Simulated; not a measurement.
# Li3Au, PBE0: a self-consistent calculation at fixed positions

Program: an electronic-structure code (development build), plane waves with its own PAW datasets. The cell is strained, with displaced atoms. It was generated, and needn't be a real material.

## Input

Lengths are in Å, energies in eV and positions fractional. Keys for the starting density, mixing and convergence are left out.

```yaml
crystal:
  lattice:
    - [0.065841, 3.33606, 3.228499]
    - [3.263033, -0.035054, 3.329394]
    - [3.162581, 3.336504, 0.065398]
  atoms:
    - { symbol: Li, position: [0.266026, 0.289041, 0.242031] }
    - { symbol: Li, position: [0.729964, 0.758546, 0.773198] }
    - { symbol: Li, position: [0.525399, 0.475778, 0.477538] }
    - { symbol: Au, position: [0.996524, 0.057193, 0.962556] }
kpoints:
  mp_grid: { grid: [3, 3, 3], shift: [0, 0, 0] }
magnetization:
  spin_polarized: false
scf:
  occupations: { method: fermi_dirac }
hamiltonian:
  pseudopotentials: { kind: paw }
  xc: pbe0
basis:
  ecutwfc: 420
```

## Result

The hybrid ran on the mesh above. Its free energy and density were then corrected to a 5×5×5 mesh, by adding the change that a PBE run showed between the two meshes.

- Free energy: -13764.9962 eV per cell, -3441.2490 eV per atom (its zero depends on the PAW datasets)
- Valence electrons: 28
- k-points at the start of the run: 14
- Spin: not polarised

Electrons near each atom are the smooth valence density's integral over a sphere (radii in Å: Li 1.40, Au 1.40). The spheres may overlap, only waves up to 11 Å⁻¹ are summed, and the values aren't ionic charges.

| Atom | Electrons |
|---|---|
| Li 1 | 2.70 |
| Li 2 | 2.68 |
| Li 3 | 2.55 |
| Au 4 | 17.80 |

Long-wave Fourier components of the smooth valence density, as its integral over the cell times exp(-iG·r), in electrons:

| h k l | d, Å | Re | Im |
|---|---|---|---|
| 0 1 0 | 3.854 | 10.7 | -5.23 |
| 1 1 1 | 3.801 | 12.3 | -1.79 |
| 1 0 0 | 3.694 | 11.2 | 0.62 |
| 0 0 1 | 3.694 | 11.8 | 2.92 |
| 1 0 1 | 3.353 | 10.4 | 3.39 |
| 1 1 0 | 3.243 | 9.95 | -3.66 |
| 0 1 1 | 3.177 | 10.3 | -0.30 |
| 0 1 -1 | 2.343 | 12.1 | -5.29 |
| 1 2 1 | 2.330 | 12.4 | -4.53 |
| 2 1 1 | 2.319 | 13.4 | -1.28 |
| 1 -1 0 | 2.318 | 12.8 | 3.30 |
| 1 1 2 | 2.295 | 13.2 | 0.84 |
| 1 0 -1 | 2.213 | 12.6 | -2.02 |
| 1 -1 1 | 2.028 | 4.61 | 4.46 |

This state isn't known to be the ground state.
